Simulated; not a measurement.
# Eu2PtH6, PBE: a self-consistent calculation at fixed positions

Program: an electronic-structure code (development build), plane waves with its own PAW datasets. The cell is a known structure type with other elements put in, then strained and with its atoms displaced. It was generated, and needn't be a real material.

## Input

Lengths are in Å, energies in eV and positions fractional. Keys for the starting density, mixing and convergence are left out.

```yaml
crystal:
  lattice:
    - [5.677953, 0.020647, -0.018726]
    - [-2.821095, 4.845413, 0.059747]
    - [-0.013945, 0.043324, 4.164504]
  atoms:
    - { symbol: Eu, position: [0.330182, 0.668512, 0.270557] }
    - { symbol: Eu, position: [0.65811, 0.328451, 0.75729] }
    - { symbol: Pt, position: [0.99907, 0.007315, 0.996237] }
    - { symbol: H, position: [0.810267, 0.183501, 0.236452] }
    - { symbol: H, position: [0.810049, 0.643109, 0.248256] }
    - { symbol: H, position: [0.352379, 0.173798, 0.226376] }
    - { symbol: H, position: [0.156552, 0.799424, 0.761232] }
    - { symbol: H, position: [0.644588, 0.813829, 0.755312] }
    - { symbol: H, position: [0.176822, 0.355637, 0.74857] }
kpoints:
  mp_grid: { grid: [4, 4, 4], shift: [0.0, 0.5, 0.0] }
magnetization:
  spin_polarized: true
scf:
  occupations: { method: fermi_dirac, width: 0.0282 }
hamiltonian:
  pseudopotentials: { kind: paw }
  xc: pbe
basis:
  ecutwfc: 420
```

## Result

- Free energy: -30153.8540 eV per cell, -3350.4282 eV per atom (its zero depends on the PAW datasets)
- Energy extrapolated to zero smearing: -30153.8498 eV per cell
- Valence electrons: 58
- k-points at the start of the run: 32
- Spin: collinear
- Total spin moment of the cell: about 14.1 μB

Electrons near each atom are the smooth valence density's integral over a sphere (radii in Å: Eu 1.40, Pt 1.40, H 0.66). The spheres may overlap, only waves up to 11 Å⁻¹ are summed, and the values aren't ionic charges. The spin moments are the program's own, from other spheres that don't overlap.

| Atom | Electrons | Spin moment, μB |
|---|---|---|
| Eu 1 | 14.73 | 6.58 |
| Eu 2 | 14.74 | 6.56 |
| Pt 3 | 16.80 | 0.14 |
| H 4 | 0.60 | -0.01 |
| H 5 | 0.60 | 0.00 |
| H 6 | 0.61 | 0.00 |
| H 7 | 0.60 | -0.01 |
| H 8 | 0.60 | -0.01 |
| H 9 | 0.61 | 0.00 |

Long-wave Fourier components of the smooth valence density, as its integral over the cell times exp(-iG·r), in electrons:

| h k l | d, Å | Re | Im |
|---|---|---|---|
| 1 0 0 | 4.917 | 1.63 | -0.30 |
| 1 -1 0 | 4.886 | 1.89 | 0.34 |
| 0 1 0 | 4.855 | 2.31 | -0.74 |
| 0 0 1 | 4.164 | 12.9 | 0.42 |
| 1 -1 -1 | 3.195 | -4.23 | -1.79 |
| 0 1 1 | 3.194 | 28.2 | -1.89 |
| 1 0 1 | 3.185 | -4.19 | 1.34 |
| 1 0 -1 | 3.170 | 27.5 | 1.79 |
| 1 -1 1 | 3.144 | 27.5 | -0.26 |
| 0 1 -1 | 3.129 | -4.31 | -2.42 |
| 2 -1 0 | 2.839 | 27.5 | 1.70 |
| 1 1 0 | 2.821 | 27.4 | 0.52 |
| 1 -2 0 | 2.803 | 27.2 | 1.19 |
| 2 0 0 | 2.459 | -0.59 | -0.68 |

This state isn't known to be the ground state.
